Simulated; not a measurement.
# O6CoLi, r2SCAN: a self-consistent calculation at fixed positions

Program: an electronic-structure code (development build), plane waves with its own PAW datasets. The cell is a stack of two films. It was generated, and needn't be a real material.

## Input

Lengths are in Å, energies in eV and positions fractional. Keys for the starting density, mixing and convergence are left out.

```yaml
crystal:
  lattice:
    - [3.825828, -0.013531, 0.020127]
    - [0.706628, 2.670885, -0.038678]
    - [0.047776, -0.143905, 9.040793]
  atoms:
    - { symbol: O, position: [0.478292, 0.332369, 0.19517] }
    - { symbol: O, position: [0.851167, 0.815791, 0.459185] }
    - { symbol: O, position: [0.659448, 0.329407, 0.063844] }
    - { symbol: O, position: [0.049498, 0.804139, 0.337302] }
    - { symbol: O, position: [0.608751, 0.928911, 0.779679] }
    - { symbol: O, position: [0.293473, 0.610285, 0.648279] }
    - { symbol: Co, position: [0.279265, 0.597397, 0.895692] }
    - { symbol: Li, position: [0.947913, 0.257561, 0.717303] }
kpoints:
  mp_grid: { grid: [5, 7, 2], shift: [0.0, 0.0, 0.0] }
magnetization:
  spin_polarized: false
scf:
  occupations: { method: fermi_dirac }
  lower_state_search: "off"
hamiltonian:
  pseudopotentials: { kind: paw }
  xc: r2scan
basis:
  ecutwfc: 500
```

## Result

- Free energy: -8729.3739 eV per cell, -1091.1717 eV per atom (its zero depends on the PAW datasets)
- Energy extrapolated to zero smearing: -8729.2221 eV per cell
- Valence electrons: 56
- k-points at the start of the run: 36
- Spin: not polarised

Electrons near each atom are the smooth valence density's integral over a sphere (radii in Å: O 0.95, Co 1.39, Li 1.40). The spheres may overlap, only waves up to 11 Å⁻¹ are summed, and the values aren't ionic charges.

| Atom | Electrons |
|---|---|
| O 1 | 5.55 |
| O 2 | 5.57 |
| O 3 | 5.62 |
| O 4 | 5.57 |
| O 5 | 5.48 |
| O 6 | 5.35 |
| Co 7 | 16.26 |
| Li 8 | 3.85 |

Long-wave Fourier components of the smooth valence density, as its integral over the cell times exp(-iG·r), in electrons:

| h k l | d, Å | Re | Im |
|---|---|---|---|
| 0 0 1 | 9.037 | 8.56 | 8.90 |
| 0 0 2 | 4.519 | -3.11 | 10.1 |
| 1 0 0 | 3.702 | -5.71 | -8.61 |
| 1 0 1 | 3.447 | -2.20 | -9.98 |
| 1 0 -1 | 3.404 | -19.5 | -3.19 |
| 0 0 3 | 3.012 | -2.94 | 2.90 |
| 1 0 2 | 2.889 | 11.6 | 7.21 |
| 1 0 -2 | 2.838 | -5.57 | -4.18 |
| 0 1 0 | 2.672 | -10.0 | 9.58 |
| 0 1 -1 | 2.585 | -2.92 | -1.16 |
| 0 1 1 | 2.541 | -15.7 | -8.46 |
| 1 1 0 | 2.485 | 13.2 | 18.9 |
| 1 1 -1 | 2.407 | 7.37 | 2.15 |
| 1 1 1 | 2.386 | 8.48 | 2.47 |

This state isn't known to be the ground state.
